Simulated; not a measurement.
# CoN6C6H3, a composed functional: a self-consistent calculation at fixed positions

Program: an electronic-structure code (development build), plane waves with its own PAW datasets. The cell is strained, with displaced atoms. It was generated, and needn't be a real material.

## Input

Lengths are in Å, energies in eV and positions fractional. Keys for the starting density, mixing and convergence are left out.

```yaml
crystal:
  lattice:
    - [6.320071, 0.038923, 0.110518]
    - [-3.126327, 5.626341, -0.161437]
    - [0.098571, -0.109351, 5.811703]
  atoms:
    - { symbol: Co, position: [0.999434, 0.003213, 0.998325] }
    - { symbol: "N", position: [0.377312, 0.001216, 0.321528] }
    - { symbol: "N", position: [0.00246, 0.378633, 0.321494] }
    - { symbol: "N", position: [0.62335, 0.624806, 0.320517] }
    - { symbol: "N", position: [0.998282, 0.622548, 0.677125] }
    - { symbol: "N", position: [0.622634, 0.997236, 0.675805] }
    - { symbol: "N", position: [0.37905, 0.375768, 0.676314] }
    - { symbol: C, position: [0.238888, 0.002359, 0.192376] }
    - { symbol: C, position: [0.000852, 0.236095, 0.192748] }
    - { symbol: C, position: [0.761046, 0.762609, 0.198447] }
    - { symbol: C, position: [0.000395, 0.764075, 0.803851] }
    - { symbol: C, position: [0.761376, 0.002548, 0.806022] }
    - { symbol: C, position: [0.240335, 0.23949, 0.804113] }
    - { symbol: H, position: [0.498094, 0.000533, 0.502223] }
    - { symbol: H, position: [0.995675, 0.497295, 0.499497] }
    - { symbol: H, position: [0.499273, 0.498652, 0.501387] }
kpoints:
  mp_grid: { grid: [3, 3, 3], shift: [0.5, 0.5, 0.5] }
magnetization:
  spin_polarized: false
scf:
  occupations: { method: cold, width: 0.0396 }
  lower_state_search: "off"
hamiltonian:
  pseudopotentials: { kind: paw }
  xc: { exchange: rpbe, correlation: pbe }
basis:
  ecutwfc: 420
```

## Result

- Free energy: -9001.3438 eV per cell, -562.5840 eV per atom (its zero depends on the PAW datasets)
- Energy extrapolated to zero smearing: -9001.3438 eV per cell
- Valence electrons: 74
- k-points at the start of the run: 14
- Spin: not polarised

Electrons near each atom are the smooth valence density's integral over a sphere (radii in Å: Co 1.39, N 1.02, C 1.06, H 0.66). The spheres may overlap, only waves up to 11 Å⁻¹ are summed, and the values aren't ionic charges.

| Atom | Electrons |
|---|---|
| Co 1 | 18.28 |
| N 2 | 5.35 |
| N 3 | 5.44 |
| N 4 | 5.40 |
| N 5 | 5.47 |
| N 6 | 5.38 |
| N 7 | 5.36 |
| C 8 | 4.54 |
| C 9 | 4.72 |
| C 10 | 4.61 |
| C 11 | 4.75 |
| C 12 | 4.60 |
| C 13 | 4.55 |
| H 14 | 0.66 |
| H 15 | 0.73 |
| H 16 | 0.65 |

Long-wave Fourier components of the smooth valence density, as the integral over the cell of the density times exp(-iG·r), in electrons:

| h k l | d, Å | Re | Im |
|---|---|---|---|
| 0 0 1 | 5.806 | 8.14 | 0.09 |
| 0 1 0 | 5.642 | 18.5 | -0.35 |
| 1 0 0 | 5.543 | 18.2 | 0.07 |
| 1 -1 0 | 5.482 | 18.4 | 0.33 |
| 0 1 -1 | 4.125 | 18.8 | -0.56 |
| 1 -1 1 | 4.086 | 18.8 | 0.45 |
| 1 0 1 | 4.033 | 18.5 | 0.10 |
| 1 0 -1 | 3.986 | 18.6 | -0.17 |
| 0 1 1 | 3.972 | 18.5 | -0.24 |
| 1 -1 -1 | 3.893 | 18.1 | 0.32 |
| 1 1 0 | 3.251 | -1.73 | -0.19 |
| 1 -2 0 | 3.213 | -1.24 | 0.66 |
| 2 -1 0 | 3.158 | -1.49 | 0.36 |
| 0 0 2 | 2.903 | -8.22 | 0.01 |

This state isn't known to be the ground state. Spin polarisation was switched off, and a magnetic state may lie much lower.
